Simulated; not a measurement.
# Dy4In2, PBEsol: a self-consistent calculation at fixed positions

Program: an electronic-structure code (development build), plane waves with its own PAW datasets. The cell is a crystal's, with a point defect. It was generated, and needn't be a real material.

## Input

Lengths are in Å, energies in eV and positions fractional. Keys for the starting density, mixing and convergence are left out.

```yaml
crystal:
  lattice:
    - [2.75798, 4.828294, 0.029064]
    - [-2.701164, 4.795491, -0.109295]
    - [0.172904, -0.057886, 6.948216]
  atoms:
    - { symbol: Dy, position: [0.331523, 0.343868, 0.741478] }
    - { symbol: Dy, position: [0.648739, 0.69121, 0.272428] }
    - { symbol: Dy, position: [0.344909, 0.32252, 0.254878] }
    - { symbol: In, position: [0.674671, 0.655589, 0.752627] }
    - { symbol: Dy, position: [0.995454, 0.003107, 0.996121] }
    - { symbol: In, position: [0.994312, 0.995531, 0.504267] }
kpoints:
  mp_grid: { grid: [4, 4, 3], shift: [0.0, 0.5, 0.0] }
magnetization:
  spin_polarized: false
scf:
  occupations: { method: gaussian, width: 0.0307 }
  lower_state_search: "off"
hamiltonian:
  pseudopotentials: { kind: paw }
  xc: pbesol
basis:
  ecutwfc: 420
```

## Result

- Free energy: -53022.2882 eV per cell, -8837.0480 eV per atom (its zero depends on the PAW datasets)
- Energy extrapolated to zero smearing: -53022.2330 eV per cell
- Valence electrons: 106
- k-points at the start of the run: 24
- Spin: not polarised

Electrons near each atom are the smooth valence density's integral over a sphere (radii in Å: Dy 1.40, In 1.40). The spheres may overlap, only waves up to 11 Å⁻¹ are summed, and the values aren't ionic charges.

| Atom | Electrons |
|---|---|
| Dy 1 | 17.90 |
| Dy 2 | 17.95 |
| Dy 3 | 17.98 |
| In 4 | 11.46 |
| Dy 5 | 17.86 |
| In 6 | 11.40 |

Long-wave Fourier components of the smooth valence density, as its integral over the cell times exp(-iG·r), in electrons:

| h k l | d, Å | Re | Im |
|---|---|---|---|
| 0 0 1 | 6.941 | 2.58 | -5.54 |
| 1 1 0 | 4.811 | -2.55 | 6.67 |
| 1 0 0 | 4.770 | -4.91 | -4.52 |
| 0 1 0 | 4.719 | -1.24 | -4.39 |
| 0 1 -1 | 4.000 | 1.85 | -0.28 |
| 1 0 1 | 3.998 | 11.7 | 5.88 |
| 1 1 -1 | 3.986 | 12.0 | -4.63 |
| 1 1 1 | 3.923 | 2.54 | 4.75 |
| 1 0 -1 | 3.868 | 3.15 | -6.55 |
| 0 1 1 | 3.812 | 11.8 | -2.29 |
| 0 0 2 | 3.470 | -27.2 | 3.74 |
| 0 1 -2 | 2.868 | 43.6 | 4.88 |
| 1 0 2 | 2.855 | 39.0 | 3.75 |
| 1 1 -2 | 2.838 | 36.9 | -3.15 |

This state isn't known to be the ground state.
